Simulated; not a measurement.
# Sn2Sr2Cd2, PBEsol: a self-consistent calculation at fixed positions

Program: an electronic-structure code (development build), plane waves with its own PAW datasets. The cell is a known structure type with other elements put in, then strained and with its atoms displaced. It was generated, and needn't be a real material.

## Input

Lengths are in Å, energies in eV and positions fractional. Keys for the starting density, mixing and convergence are left out.

```yaml
crystal:
  lattice:
    - [2.268787, 4.001358, -0.008191]
    - [-2.337891, 4.041255, -0.041983]
    - [0.070782, -0.060679, 9.479789]
  atoms:
    - { symbol: Sn, position: [0.331549, 0.346567, 0.245003] }
    - { symbol: Sn, position: [0.670189, 0.668317, 0.755117] }
    - { symbol: Sr, position: [0.000924, 0.003522, 0.994618] }
    - { symbol: Sr, position: [0.982605, 0.002732, 0.500595] }
    - { symbol: Cd, position: [0.348146, 0.326003, 0.742645] }
    - { symbol: Cd, position: [0.691332, 0.636202, 0.23573] }
kpoints:
  mp_grid: { grid: [5, 5, 2], shift: [0.0, 0.5, 0.0] }
magnetization:
  spin_polarized: false
scf:
  occupations: { method: fermi_dirac }
  lower_state_search: "off"
hamiltonian:
  pseudopotentials: { kind: paw }
  xc: pbesol
basis:
  ecutwfc: 420
```

## Result

- Free energy: -35254.8913 eV per cell, -5875.8152 eV per atom (its zero depends on the PAW datasets)
- Energy extrapolated to zero smearing: -35254.8597 eV per cell
- Valence electrons: 88
- k-points at the start of the run: 26
- Spin: not polarised

Electrons near each atom are the smooth valence density's integral over a sphere (radii in Å: Sn 1.40, Sr 1.40, Cd 1.40). The spheres may overlap, only waves up to 11 Å⁻¹ are summed, and the values aren't ionic charges.

| Atom | Electrons |
|---|---|
| Sn 1 | 12.46 |
| Sn 2 | 12.45 |
| Sr 3 | 8.01 |
| Sr 4 | 7.99 |
| Cd 5 | 18.95 |
| Cd 6 | 18.97 |

Long-wave Fourier components of the smooth valence density, as the integral over the cell of the density times exp(-iG·r), in electrons:

| h k l | d, Å | Re | Im |
|---|---|---|---|
| 0 0 1 | 9.479 | 1.67 | 0.39 |
| 0 0 2 | 4.739 | -41.5 | -4.13 |
| 0 1 0 | 4.027 | -16.1 | -1.84 |
| 1 1 0 | 4.021 | -12.2 | 0.99 |
| 1 0 0 | 3.967 | -12.5 | 2.52 |
| 0 1 -1 | 3.732 | -9.49 | -2.28 |
| 1 1 -1 | 3.718 | 9.41 | -1.98 |
| 1 1 1 | 3.685 | -10.6 | -3.05 |
| 0 1 1 | 3.681 | 7.71 | 5.56 |
| 1 0 1 | 3.668 | 9.28 | -1.81 |
| 1 0 -1 | 3.651 | -9.96 | 4.20 |
| 0 0 3 | 3.159 | -3.40 | 0.19 |
| 0 1 -2 | 3.098 | 33.7 | -1.16 |
| 1 1 -2 | 3.085 | 30.2 | -2.28 |

This state isn't known to be the ground state.
